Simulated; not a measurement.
# La2Pd2K2O12Pb2V2, PBE: a self-consistent calculation at fixed positions

Program: an electronic-structure code (development build), plane waves with its own PAW datasets. The cell is a stack of two films. It was generated, and needn't be a real material.

## Input

Lengths are in Å, energies in eV and positions fractional. Keys for the starting density, mixing and convergence are left out.

```yaml
crystal:
  lattice:
    - [3.913878, 0.013459, -0.008663]
    - [-0.023303, -6.831197, 0.037177]
    - [-0.030126, -0.074672, 13.928124]
  atoms:
    - { symbol: La, position: [0.164674, 0.628298, 0.435242] }
    - { symbol: La, position: [0.124543, 0.646444, 0.100414] }
    - { symbol: Pd, position: [0.630275, 0.876114, 0.28113], spin: 1.0 }
    - { symbol: Pd, position: [0.638872, 0.432762, 0.267273], spin: 1.0 }
    - { symbol: K, position: [0.136233, 0.132883, 0.115467] }
    - { symbol: K, position: [0.161101, 0.168708, 0.412493] }
    - { symbol: O, position: [0.619387, 0.440508, 0.089329] }
    - { symbol: O, position: [0.637934, 0.866526, 0.445654] }
    - { symbol: O, position: [0.126255, 0.446529, 0.253558] }
    - { symbol: O, position: [0.149326, 0.873629, 0.284882] }
    - { symbol: O, position: [0.649032, 0.44889, 0.432904] }
    - { symbol: O, position: [0.645077, 0.877147, 0.09749] }
    - { symbol: Pb, position: [0.567127, 0.912782, 0.65556] }
    - { symbol: Pb, position: [0.549224, 0.282837, 0.846109] }
    - { symbol: V, position: [0.057597, 0.447503, 0.662553], spin: 2.0 }
    - { symbol: V, position: [0.059758, 0.85606, 0.843222], spin: 2.0 }
    - { symbol: O, position: [0.056397, 0.204381, 0.729084] }
    - { symbol: O, position: [0.061792, 0.618026, 0.907607] }
    - { symbol: O, position: [0.049291, 0.694239, 0.706641] }
    - { symbol: O, position: [0.041167, 0.114061, 0.900049] }
    - { symbol: O, position: [0.576326, 0.526386, 0.61995] }
    - { symbol: O, position: [0.524171, 0.90984, 0.812594] }
kpoints:
  mp_grid: { grid: [5, 3, 2], shift: [0.0, 0.5, 0.0] }
magnetization:
  spin_polarized: true
scf:
  occupations: { method: fermi_dirac }
hamiltonian:
  pseudopotentials: { kind: paw }
  xc: pbe
basis:
  ecutwfc: 420
```

## Result

- Free energy: -65973.3081 eV per cell, -2998.7867 eV per atom (its zero depends on the PAW datasets)
- Energy extrapolated to zero smearing: -65973.1545 eV per cell
- Valence electrons: 202
- k-points at the start of the run: 16
- Spin: collinear

Electrons near each atom are the smooth valence density's integral over a sphere (radii in Å: La 1.40, Pd 1.40, K 1.40, O 0.95, Pb 1.40, V 1.40). The spheres may overlap, only waves up to 11 Å⁻¹ are summed, and the values aren't ionic charges. The spin moments are the program's own, from other spheres that don't overlap.

| Atom | Electrons | Spin moment, μB |
|---|---|---|
| La 1 | 8.29 | 0.01 |
| La 2 | 8.22 | 0.00 |
| Pd 3 | 17.40 | -0.08 |
| Pd 4 | 17.39 | 0.02 |
| K 5 | 7.90 | 0.00 |
| K 6 | 7.90 | 0.00 |
| O 7 | 5.54 | 0.00 |
| O 8 | 5.53 | -0.01 |
| O 9 | 5.68 | 0.01 |
| O 10 | 5.66 | -0.06 |
| O 11 | 5.62 | 0.00 |
| O 12 | 5.52 | -0.01 |
| Pb 13 | 11.87 | 0.01 |
| Pb 14 | 11.81 | 0.00 |
| V 15 | 12.67 | 1.04 |
| V 16 | 12.69 | 0.66 |
| O 17 | 5.58 | -0.06 |
| O 18 | 5.53 | -0.07 |
| O 19 | 5.67 | -0.03 |
| O 20 | 5.59 | -0.03 |
| O 21 | 5.53 | -0.05 |
| O 22 | 5.69 | 0.00 |

Long-wave Fourier components of the smooth valence density, as its integral over the cell times exp(-iG·r), in electrons:

| h k l | d, Å | Re | Im |
|---|---|---|---|
| 0 0 1 | 13.927 | -3.99 | -6.63 |
| 0 0 2 | 6.964 | -44.7 | 12.0 |
| 0 1 0 | 6.831 | -6.91 | 15.9 |
| 0 1 1 | 6.159 | 14.0 | 4.53 |
| 0 1 -1 | 6.107 | 4.94 | -14.5 |
| 0 1 2 | 4.903 | -0.81 | 12.5 |
| 0 1 -2 | 4.850 | -5.66 | -16.7 |
| 0 0 3 | 4.643 | 4.17 | 0.98 |
| 1 0 0 | 3.914 | -0.49 | 6.00 |
| 0 1 3 | 3.859 | -13.2 | -0.45 |
| 0 1 -3 | 3.821 | -8.31 | 11.8 |
| 1 0 -1 | 3.772 | -2.31 | -22.6 |
| 1 0 1 | 3.764 | 23.0 | 12.2 |
| 0 0 4 | 3.482 | -21.0 | -1.60 |

This state isn't known to be the ground state.
